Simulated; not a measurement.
# O2PtRb2, PBEsol: a self-consistent calculation at fixed positions

Program: an electronic-structure code (development build), plane waves with its own PAW datasets. The cell is a known structure type with other elements put in, at an estimated volume. It was generated, and needn't be a real material.

## Input

Lengths are in Å, energies in eV and positions fractional. Keys for the starting density, mixing and convergence are left out.

```yaml
crystal:
  lattice:
    - [5.439649, 0.0, 0.0]
    - [-2.719825, 4.710877, 0.0]
    - [0.0, 0.0, 5.293445]
  atoms:
    - { symbol: O, position: [0.0, 0.0, 0.3794] }
    - { symbol: O, position: [0.0, 0.0, 0.6206] }
    - { symbol: Pt, position: [0.0, 0.0, 0.0] }
    - { symbol: Rb, position: [0.3333, 0.6667, 0.2758] }
    - { symbol: Rb, position: [0.6667, 0.3333, 0.7242] }
kpoints:
  mp_grid: { grid: [4, 4, 4], shift: [0.0, 0.0, 0.5] }
magnetization:
  spin_polarized: false
scf:
  occupations: { method: fermi_dirac }
  lower_state_search: "off"
hamiltonian:
  pseudopotentials: { kind: paw }
  xc: pbesol
basis:
  ecutwfc: 420
```

## Result

- Free energy: -19934.1177 eV per cell, -3986.8235 eV per atom (its zero depends on the PAW datasets)
- Energy extrapolated to zero smearing: -19934.0296 eV per cell
- Valence electrons: 48
- k-points at the start of the run: 20
- Spin: not polarised

Electrons near each atom are the smooth valence density's integral over a sphere (radii in Å: O 0.95, Pt 1.40, Rb 1.40). The spheres may overlap, only waves up to 11 Å⁻¹ are summed, and the values aren't ionic charges.

| Atom | Electrons |
|---|---|
| O 1 | 5.97 |
| O 2 | 5.97 |
| Pt 3 | 17.03 |
| Rb 4 | 7.46 |
| Rb 5 | 7.46 |

Long-wave Fourier components of the smooth valence density, as its integral over the cell times exp(-iG·r), in electrons:

| h k l | d, Å | Re | Im |
|---|---|---|---|
| 0 0 1 | 5.293 | 5.44 | 0.00 |
| 0 1 0 | 4.711 | 19.0 | 0.00 |
| 1 0 0 | 4.711 | 19.0 | 0.00 |
| 1 -1 0 | 4.711 | 19.0 | 0.00 |
| 0 1 1 | 3.519 | 14.9 | 0.00 |
| 0 1 -1 | 3.519 | -2.20 | 0.00 |
| 1 0 1 | 3.519 | -2.20 | 0.00 |
| 1 0 -1 | 3.519 | 14.9 | 0.00 |
| 1 -1 1 | 3.519 | 14.9 | 0.00 |
| 1 -1 -1 | 3.519 | -2.20 | 0.00 |
| 1 1 0 | 2.720 | 24.9 | 0.00 |
| 1 -2 0 | 2.720 | 24.9 | 0.00 |
| 2 -1 0 | 2.720 | 24.9 | 0.00 |
| 0 0 2 | 2.647 | 3.29 | 0.00 |

This state isn't known to be the ground state.
